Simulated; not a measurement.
# K2CoO6W, a composed functional: a self-consistent calculation at fixed positions

Program: an electronic-structure code (development build), plane waves with its own PAW datasets. The cell is a known structure type with other elements put in, at an estimated volume. It was generated, and needn't be a real material.

## Input

Lengths are in Å, energies in eV and positions fractional. Keys for the starting density, mixing and convergence are left out.

```yaml
crystal:
  lattice:
    - [0.0, 4.03302, 4.03302]
    - [4.03302, 0.0, 4.03302]
    - [4.03302, 4.03302, 0.0]
  atoms:
    - { symbol: K, position: [0.25, 0.25, 0.25] }
    - { symbol: K, position: [0.75, 0.75, 0.75] }
    - { symbol: Co, position: [0.0, 0.0, 0.0] }
    - { symbol: O, position: [0.7375, 0.2625, 0.2625] }
    - { symbol: O, position: [0.2625, 0.7375, 0.2625] }
    - { symbol: O, position: [0.2625, 0.7375, 0.7375] }
    - { symbol: O, position: [0.7375, 0.2625, 0.7375] }
    - { symbol: O, position: [0.2625, 0.2625, 0.7375] }
    - { symbol: O, position: [0.7375, 0.7375, 0.2625] }
    - { symbol: W, position: [0.5, 0.5, 0.5] }
kpoints:
  mp_grid: { grid: [4, 4, 4], shift: [0.0, 0.0, 0.0] }
magnetization:
  spin_polarized: false
scf:
  occupations: { method: fermi_dirac }
  lower_state_search: "off"
hamiltonian:
  pseudopotentials: { kind: paw }
  xc: { exchange: r2scan, correlation: pbe }
basis:
  ecutwfc: 500
```

## Result

- Free energy: -22023.9842 eV per cell, -2202.3984 eV per atom (its zero depends on the PAW datasets)
- Energy extrapolated to zero smearing: -22023.8631 eV per cell
- Valence electrons: 85
- k-points at the start of the run: 8
- Spin: not polarised

Electrons near each atom are the smooth valence density's integral over a sphere (radii in Å: K 1.40, Co 1.39, O 0.95, W 1.40). The spheres may overlap, only waves up to 11 Å⁻¹ are summed, and the values aren't ionic charges.

| Atom | Electrons |
|---|---|
| K 1 | 7.88 |
| K 2 | 7.88 |
| Co 3 | 16.18 |
| O 4 | 5.70 |
| O 5 | 5.70 |
| O 6 | 5.70 |
| O 7 | 5.70 |
| O 8 | 5.70 |
| O 9 | 5.70 |
| W 10 | 13.38 |

Long-wave Fourier components of the smooth valence density, as its integral over the cell times exp(-iG·r), in electrons:

| h k l | d, Å | Re | Im |
|---|---|---|---|
| 0 0 1 | 4.657 | 1.88 | 0.00 |
| 0 1 0 | 4.657 | 1.88 | 0.00 |
| 1 0 0 | 4.657 | 1.88 | 0.00 |
| 1 1 1 | 4.657 | 1.88 | 0.00 |
| 0 1 1 | 4.033 | 20.9 | 0.00 |
| 1 0 1 | 4.033 | 20.9 | 0.00 |
| 1 1 0 | 4.033 | 20.9 | 0.00 |
| 0 1 -1 | 2.852 | 19.8 | 0.00 |
| 1 0 -1 | 2.852 | 19.8 | 0.00 |
| 1 1 2 | 2.852 | 19.8 | 0.00 |
| 1 2 1 | 2.852 | 19.8 | 0.00 |
| 1 -1 0 | 2.852 | 19.8 | 0.00 |
| 2 1 1 | 2.852 | 19.8 | 0.00 |
| 0 1 2 | 2.432 | 6.16 | 0.00 |

This state isn't known to be the ground state.
